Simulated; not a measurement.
# SiCaO4Li2, r2SCAN: a self-consistent calculation at fixed positions

Program: an electronic-structure code (development build), plane waves with its own PAW datasets. The cell matches entry 1529968 of the Crystallography Open Database, at 1.042 times its volume per atom.

## Input

Lengths are in Å, energies in eV and positions fractional. Keys for the starting density, mixing and convergence are left out.

```yaml
crystal:
  lattice:
    - [-2.557979, 2.557979, 3.28731]
    - [2.557979, -2.557979, 3.28731]
    - [2.557979, 2.557979, -3.28731]
  atoms:
    - { symbol: Si, position: [0.0, 0.0, 0.0] }
    - { symbol: Ca, position: [0.5, 0.5, 0.0] }
    - { symbol: O, position: [0.331, 0.331, 0.378] }
    - { symbol: O, position: [0.669, 0.047, 0.0] }
    - { symbol: O, position: [0.953, 0.953, 0.622] }
    - { symbol: O, position: [0.047, 0.669, 0.0] }
    - { symbol: Li, position: [0.75, 0.25, 0.5] }
    - { symbol: Li, position: [0.25, 0.75, 0.5] }
kpoints:
  mp_grid: { grid: [5, 5, 5], shift: [0.0, 0.0, 0.0] }
magnetization:
  spin_polarized: false
scf:
  occupations: { method: cold, width: 0.0677 }
  lower_state_search: "off"
hamiltonian:
  pseudopotentials: { kind: paw }
  xc: r2scan
basis:
  ecutwfc: 500
```

## Result

- Free energy: -5158.1423 eV per cell, -644.7678 eV per atom (its zero depends on the PAW datasets)
- Energy extrapolated to zero smearing: -5158.1423 eV per cell
- Valence electrons: 44
- k-points at the start of the run: 18
- Spin: not polarised

Electrons near each atom are the smooth valence density's integral over a sphere (radii in Å: Si 1.40, Ca 1.40, O 0.95, Li 1.40). The spheres may overlap, only waves up to 11 Å⁻¹ are summed, and the values aren't ionic charges.

| Atom | Electrons |
|---|---|
| Si 1 | 6.88 |
| Ca 2 | 8.44 |
| O 3 | 5.85 |
| O 4 | 5.85 |
| O 5 | 5.85 |
| O 6 | 5.85 |
| Li 7 | 3.56 |
| Li 8 | 3.56 |

Long-wave Fourier components of the smooth valence density, as its integral over the cell times exp(-iG·r), in electrons:

| h k l | d, Å | Re | Im |
|---|---|---|---|
| 0 1 0 | 4.038 | -0.20 | 0.00 |
| 0 1 -1 | 4.038 | -0.20 | 0.00 |
| 1 0 0 | 4.038 | -0.20 | 0.00 |
| 1 0 -1 | 4.038 | -0.20 | 0.00 |
| 0 0 1 | 3.618 | 6.58 | 0.00 |
| 1 -1 0 | 3.618 | 6.58 | 0.00 |
| 1 1 -1 | 3.287 | -0.93 | 0.00 |
| 1 -1 1 | 2.558 | -2.92 | 0.00 |
| 1 -1 -1 | 2.558 | -2.92 | 0.00 |
| 0 2 -1 | 2.433 | 7.97 | -13.1 |
| 1 1 0 | 2.433 | 7.97 | 13.1 |
| 1 1 -2 | 2.433 | 7.97 | 13.1 |
| 2 0 -1 | 2.433 | 7.97 | -13.1 |
| 1 0 1 | 2.161 | -6.15 | 6.84 |

This state isn't known to be the ground state.
